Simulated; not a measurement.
# Tl2Se4Al2, r2SCAN: a self-consistent calculation at fixed positions

Program: an electronic-structure code (development build), plane waves with its own PAW datasets. The cell matches entry 7221238 of the Crystallography Open Database, at 0.962 times its volume per atom.

## Input

Lengths are in Å, energies in eV and positions fractional. Keys for the starting density, mixing and convergence are left out.

```yaml
crystal:
  lattice:
    - [-4.01267869, 4.01267869, 3.12141098]
    - [4.01267869, -4.01267869, 3.12141098]
    - [4.01267869, 4.01267869, -3.12141098]
  atoms:
    - { symbol: Tl, position: [0.25, 0.25, 0.0] }
    - { symbol: Tl, position: [0.75, 0.75, 0.0] }
    - { symbol: Se, position: [0.6667, 0.1667, 0.8334] }
    - { symbol: Se, position: [0.1667, 0.3333, 0.5] }
    - { symbol: Se, position: [0.3333, 0.8333, 0.1666] }
    - { symbol: Se, position: [0.8333, 0.6667, 0.5] }
    - { symbol: Al, position: [0.75, 0.25, 0.5] }
    - { symbol: Al, position: [0.25, 0.75, 0.5] }
kpoints:
  mp_grid: { grid: [4, 4, 3], shift: [0.0, 0.0, 0.0] }
magnetization:
  spin_polarized: false
scf:
  occupations: { method: fermi_dirac }
  lower_state_search: "off"
hamiltonian:
  pseudopotentials: { kind: paw }
  xc: r2scan
basis:
  ecutwfc: 500
```

## Result

- Free energy: -45917.4269 eV per cell, -5739.6784 eV per atom (its zero depends on the PAW datasets)
- Energy extrapolated to zero smearing: -45917.4265 eV per cell
- Valence electrons: 96
- k-points at the start of the run: 17
- Spin: not polarised

Electrons near each atom are the smooth valence density's integral over a sphere (radii in Å: Tl 1.40, Se 1.40, Al 1.40). The spheres may overlap, only waves up to 11 Å⁻¹ are summed, and the values aren't ionic charges.

| Atom | Electrons |
|---|---|
| Tl 1 | 11.17 |
| Tl 2 | 11.17 |
| Se 3 | 15.10 |
| Se 4 | 15.10 |
| Se 5 | 15.10 |
| Se 6 | 15.10 |
| Al 7 | 2.15 |
| Al 8 | 2.15 |

Long-wave Fourier components of the smooth valence density, as its integral over the cell times exp(-iG·r), in electrons:

| h k l | d, Å | Re | Im |
|---|---|---|---|
| 0 0 1 | 5.675 | 3.34 | 0.00 |
| 1 -1 0 | 5.675 | 3.34 | 0.00 |
| 1 -1 1 | 4.013 | -5.60 | 0.00 |
| 1 -1 -1 | 4.013 | -5.60 | 0.00 |
| 1 1 -1 | 3.121 | 29.6 | 0.00 |
| 0 1 1 | 3.111 | 33.6 | 0.00 |
| 0 1 -2 | 3.111 | -33.6 | 0.00 |
| 1 0 1 | 3.111 | -33.6 | 0.00 |
| 1 0 -2 | 3.111 | 33.6 | 0.00 |
| 1 -2 0 | 3.111 | -33.6 | 0.00 |
| 1 -2 1 | 3.111 | 33.6 | 0.00 |
| 2 -1 0 | 3.111 | 33.6 | 0.00 |
| 2 -1 -1 | 3.111 | -33.6 | 0.00 |
| 0 0 2 | 2.837 | 24.0 | 0.00 |

This state isn't known to be the ground state.
